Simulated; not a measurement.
# ThTe, r2SCAN: a self-consistent calculation at fixed positions

Program: an electronic-structure code (development build), plane waves with its own PAW datasets. The cell matches entry 1539714 of the Crystallography Open Database, at 0.980 times its volume per atom.

## Input

Lengths are in Å, energies in eV and positions fractional. Keys for the starting density, mixing and convergence are left out.

```yaml
crystal:
  lattice:
    - [3.811867, 0.0, 0.0]
    - [0.0, 3.811867, 0.0]
    - [0.0, 0.0, 3.811867]
  atoms:
    - { symbol: Th, position: [0.5, 0.5, 0.5] }
    - { symbol: Te, position: [0.0, 0.0, 0.0] }
kpoints:
  mp_grid: { grid: [5, 5, 5], shift: [0.5, 0.5, 0.5] }
magnetization:
  spin_polarized: false
scf:
  occupations: { method: fermi_dirac }
  lower_state_search: "off"
hamiltonian:
  pseudopotentials: { kind: paw }
  xc: r2scan
basis:
  ecutwfc: 500
```

## Result

- Free energy: -20241.8201 eV per cell, -10120.9101 eV per atom (its zero depends on the PAW datasets)
- Energy extrapolated to zero smearing: -20241.7929 eV per cell
- Valence electrons: 28
- k-points at the start of the run: 10
- Spin: not polarised

Electrons near each atom are the smooth valence density's integral over a sphere (radii in Å: Th 1.40, Te 1.40). The spheres may overlap, only waves up to 11 Å⁻¹ are summed, and the values aren't ionic charges.

| Atom | Electrons |
|---|---|
| Th 1 | 8.56 |
| Te 2 | 14.32 |

Long-wave Fourier components of the smooth valence density, as its integral over the cell times exp(-iG·r), in electrons:

| h k l | d, Å | Re | Im |
|---|---|---|---|
| 0 0 1 | 3.812 | 5.58 | 0.00 |
| 0 1 0 | 3.812 | 5.58 | 0.00 |
| 1 0 0 | 3.812 | 5.58 | 0.00 |
| 0 1 1 | 2.695 | 11.4 | 0.00 |
| 0 1 -1 | 2.695 | 11.4 | 0.00 |
| 1 0 1 | 2.695 | 11.4 | 0.00 |
| 1 0 -1 | 2.695 | 11.4 | 0.00 |
| 1 1 0 | 2.695 | 11.4 | 0.00 |
| 1 -1 0 | 2.695 | 11.4 | 0.00 |
| 1 1 1 | 2.201 | 5.25 | 0.00 |
| 1 1 -1 | 2.201 | 5.25 | 0.00 |
| 1 -1 1 | 2.201 | 5.25 | 0.00 |
| 1 -1 -1 | 2.201 | 5.25 | 0.00 |
| 0 0 2 | 1.906 | 6.43 | 0.00 |

This state isn't known to be the ground state.
